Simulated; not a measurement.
# Pt3Sc, r2SCAN0: a self-consistent calculation at fixed positions

Program: an electronic-structure code (development build), plane waves with its own PAW datasets. The cell is a known structure type with other elements put in, at an estimated volume. It was generated, and needn't be a real material.

## Input

Lengths are in Å, energies in eV and positions fractional. Keys for the starting density, mixing and convergence are left out.

```yaml
crystal:
  lattice:
    - [4.038679, 0.0, 0.0]
    - [0.0, 4.038679, 0.0]
    - [0.0, 0.0, 4.038679]
  atoms:
    - { symbol: Pt, position: [0.0, 0.5, 0.5] }
    - { symbol: Pt, position: [0.5, 0.0, 0.5] }
    - { symbol: Pt, position: [0.5, 0.5, 0.0] }
    - { symbol: Sc, position: [0.0, 0.0, 0.0] }
kpoints:
  mp_grid: { grid: [3, 3, 3], shift: [0, 0, 0] }
magnetization:
  spin_polarized: false
scf:
  occupations: { method: gaussian, width: 0.0161 }
hamiltonian:
  pseudopotentials: { kind: paw }
  xc: r2scan0
basis:
  ecutwfc: 500
```

## Result

The hybrid ran on the mesh above. Its free energy and density were then corrected to a 5×5×5 mesh, by adding the change that an r2SCAN run showed between the two meshes.

- Free energy: -39744.2281 eV per cell, -9936.0570 eV per atom (its zero depends on the PAW datasets)
- Valence electrons: 65
- k-points at the start of the run: 4
- Spin: not polarised

Electrons near each atom are the smooth valence density's integral over a sphere (radii in Å: Pt 1.40, Sc 1.40). The spheres may overlap, only waves up to 11 Å⁻¹ are summed, and the values aren't ionic charges.

| Atom | Electrons |
|---|---|
| Pt 1 | 17.08 |
| Pt 2 | 17.08 |
| Pt 3 | 17.08 |
| Sc 4 | 9.55 |

Long-wave Fourier components of the smooth valence density, as its integral over the cell times exp(-iG·r), in electrons:

| h k l | d, Å | Re | Im |
|---|---|---|---|
| 0 0 1 | 4.039 | -5.81 | 0.00 |
| 0 1 0 | 4.039 | -5.81 | 0.00 |
| 1 0 0 | 4.039 | -5.81 | 0.00 |
| 0 1 1 | 2.856 | -4.46 | 0.00 |
| 0 1 -1 | 2.856 | -4.46 | 0.00 |
| 1 0 1 | 2.856 | -4.46 | 0.00 |
| 1 0 -1 | 2.856 | -4.46 | 0.00 |
| 1 1 0 | 2.856 | -4.46 | 0.00 |
| 1 -1 0 | 2.856 | -4.46 | 0.00 |
| 1 1 1 | 2.332 | 29.2 | 0.00 |
| 1 1 -1 | 2.332 | 29.2 | 0.00 |
| 1 -1 1 | 2.332 | 29.2 | 0.00 |
| 1 -1 -1 | 2.332 | 29.2 | 0.00 |
| 0 0 2 | 2.019 | 23.5 | 0.00 |

This state isn't known to be the ground state.
